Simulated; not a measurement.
# Te10Hf2, a composed functional: a self-consistent calculation at fixed positions

Program: an electronic-structure code (development build), plane waves with its own PAW datasets. The cell is a known structure type with other elements put in, at an estimated volume, with no exact symmetry. It was generated, and needn't be a real material.

## Input

Lengths are in Å, energies in eV and positions fractional. Keys for the starting density, mixing and convergence are left out.

```yaml
crystal:
  lattice:
    - [3.98498561, 0.01694888, -0.03691811]
    - [1.96159221, -7.31581279, -0.01222743]
    - [0.12754137, 0.01180807, -13.56187771]
  atoms:
    - { symbol: Te, position: [0.664174, 0.66486, 0.739439] }
    - { symbol: Te, position: [0.342635, 0.339405, 0.252625] }
    - { symbol: Te, position: [0.236241, 0.58574, 0.560802] }
    - { symbol: Te, position: [0.841454, 0.416319, 0.062986] }
    - { symbol: Te, position: [0.777874, 0.417769, 0.43407] }
    - { symbol: Te, position: [0.220389, 0.563549, 0.94786] }
    - { symbol: Hf, position: [0.358662, 0.33703, 0.75954] }
    - { symbol: Hf, position: [0.719356, 0.601559, 0.252139] }
    - { symbol: Te, position: [0.916502, 0.153684, 0.866774] }
    - { symbol: Te, position: [0.060302, 0.838833, 0.351516] }
    - { symbol: Te, position: [0.060527, 0.861474, 0.140692] }
    - { symbol: Te, position: [0.916111, 0.139184, 0.661651] }
kpoints:
  mp_grid: { grid: [5, 3, 2], shift: [0.0, 0.5, 0.5] }
magnetization:
  spin_polarized: false
scf:
  occupations: { method: fermi_dirac }
  lower_state_search: "off"
hamiltonian:
  pseudopotentials: { kind: paw }
  xc: { exchange: pbe, correlation: pbe }
basis:
  ecutwfc: 420
```

## Result

- Free energy: -101245.9742 eV per cell, -8437.1645 eV per atom (its zero depends on the PAW datasets)
- Energy extrapolated to zero smearing: -101245.9515 eV per cell
- Valence electrons: 212
- k-points at the start of the run: 15
- Spin: not polarised

Electrons near each atom are the smooth valence density's integral over a sphere (radii in Å: Te 1.40, Hf 1.40). The spheres may overlap, only waves up to 11 Å⁻¹ are summed, and the values aren't ionic charges.

| Atom | Electrons |
|---|---|
| Te 1 | 14.06 |
| Te 2 | 14.22 |
| Te 3 | 14.02 |
| Te 4 | 14.17 |
| Te 5 | 14.12 |
| Te 6 | 14.14 |
| Hf 7 | 24.00 |
| Hf 8 | 24.03 |
| Te 9 | 14.19 |
| Te 10 | 14.10 |
| Te 11 | 14.04 |
| Te 12 | 14.20 |

Long-wave Fourier components of the smooth valence density, as its integral over the cell times exp(-iG·r), in electrons:

| h k l | d, Å | Re | Im |
|---|---|---|---|
| 0 0 1 | 13.560 | 3.09 | -1.29 |
| 0 1 0 | 7.324 | -62.8 | -6.93 |
| 0 0 2 | 6.780 | -49.1 | 2.32 |
| 0 1 -1 | 6.449 | -34.6 | -14.4 |
| 0 1 1 | 6.440 | 36.5 | 2.56 |
| 0 1 -2 | 4.979 | -4.45 | 8.57 |
| 0 1 2 | 4.971 | 7.95 | 2.85 |
| 0 0 3 | 4.520 | 5.48 | -2.61 |
| 1 0 0 | 3.853 | 23.1 | 5.62 |
| 0 1 -3 | 3.849 | 14.0 | 11.3 |
| 0 1 3 | 3.844 | -16.5 | -1.28 |
| 1 1 0 | 3.837 | 24.9 | 3.71 |
| 1 0 1 | 3.724 | 22.3 | -13.8 |
| 1 1 1 | 3.709 | -19.8 | 4.55 |

This state isn't known to be the ground state.
